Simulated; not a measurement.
# H2LaAg2, a composed functional: a self-consistent calculation at fixed positions

Program: an electronic-structure code (development build), plane waves with its own PAW datasets. The cell is a known structure type with other elements put in, at an estimated volume. It was generated, and needn't be a real material.

## Input

Lengths are in Å, energies in eV and positions fractional. Keys for the starting density, mixing and convergence are left out.

```yaml
crystal:
  lattice:
    - [0.0, 4.204643, 0.0]
    - [4.204643, 0.0, 0.0]
    - [2.102321, 2.102321, -5.395403]
  atoms:
    - { symbol: H, position: [0.75, 0.25, 0.5] }
    - { symbol: H, position: [0.25, 0.75, 0.5] }
    - { symbol: La, position: [0.0, 0.0, 0.0] }
    - { symbol: Ag, position: [0.378, 0.378, 0.244] }
    - { symbol: Ag, position: [0.622, 0.622, 0.756] }
kpoints:
  mp_grid: { grid: [5, 5, 4], shift: [0.5, 0.5, 0.0] }
magnetization:
  spin_polarized: false
scf:
  occupations: { method: fermi_dirac, width: 0.0142 }
  lower_state_search: "off"
hamiltonian:
  pseudopotentials: { kind: paw }
  xc: { exchange: r2scan, correlation: pbe }
basis:
  ecutwfc: 500
```

## Result

- Free energy: -21501.6778 eV per cell, -4300.3356 eV per atom (its zero depends on the PAW datasets)
- Energy extrapolated to zero smearing: -21501.6765 eV per cell
- Valence electrons: 51
- k-points at the start of the run: 33
- Spin: not polarised

Electrons near each atom are the smooth valence density's integral over a sphere (radii in Å: H 0.66, La 1.40, Ag 1.40). The spheres may overlap, only waves up to 11 Å⁻¹ are summed, and the values aren't ionic charges.

| Atom | Electrons |
|---|---|
| H 1 | 0.53 |
| H 2 | 0.53 |
| La 3 | 8.09 |
| Ag 4 | 18.03 |
| Ag 5 | 18.03 |

Long-wave Fourier components of the smooth valence density, as its integral over the cell times exp(-iG·r), in electrons:

| h k l | d, Å | Re | Im |
|---|---|---|---|
| 0 0 1 | 5.395 | 7.09 | 0.00 |
| 0 1 0 | 3.918 | -15.7 | 0.00 |
| 0 1 1 | 3.918 | -15.7 | 0.00 |
| 1 0 0 | 3.918 | -15.7 | 0.00 |
| 1 0 1 | 3.918 | -15.7 | 0.00 |
| 1 -1 0 | 2.973 | 27.5 | 0.00 |
| 1 1 1 | 2.973 | 27.5 | 0.00 |
| 0 1 2 | 2.733 | 18.9 | 0.00 |
| 0 1 -1 | 2.733 | 18.9 | 0.00 |
| 1 0 -1 | 2.733 | 18.9 | 0.00 |
| 1 0 2 | 2.733 | 18.9 | 0.00 |
| 0 0 2 | 2.698 | -18.5 | 0.00 |
| 1 1 0 | 2.604 | 5.22 | 0.00 |
| 1 -1 1 | 2.604 | 5.22 | 0.00 |

This state isn't known to be the ground state.
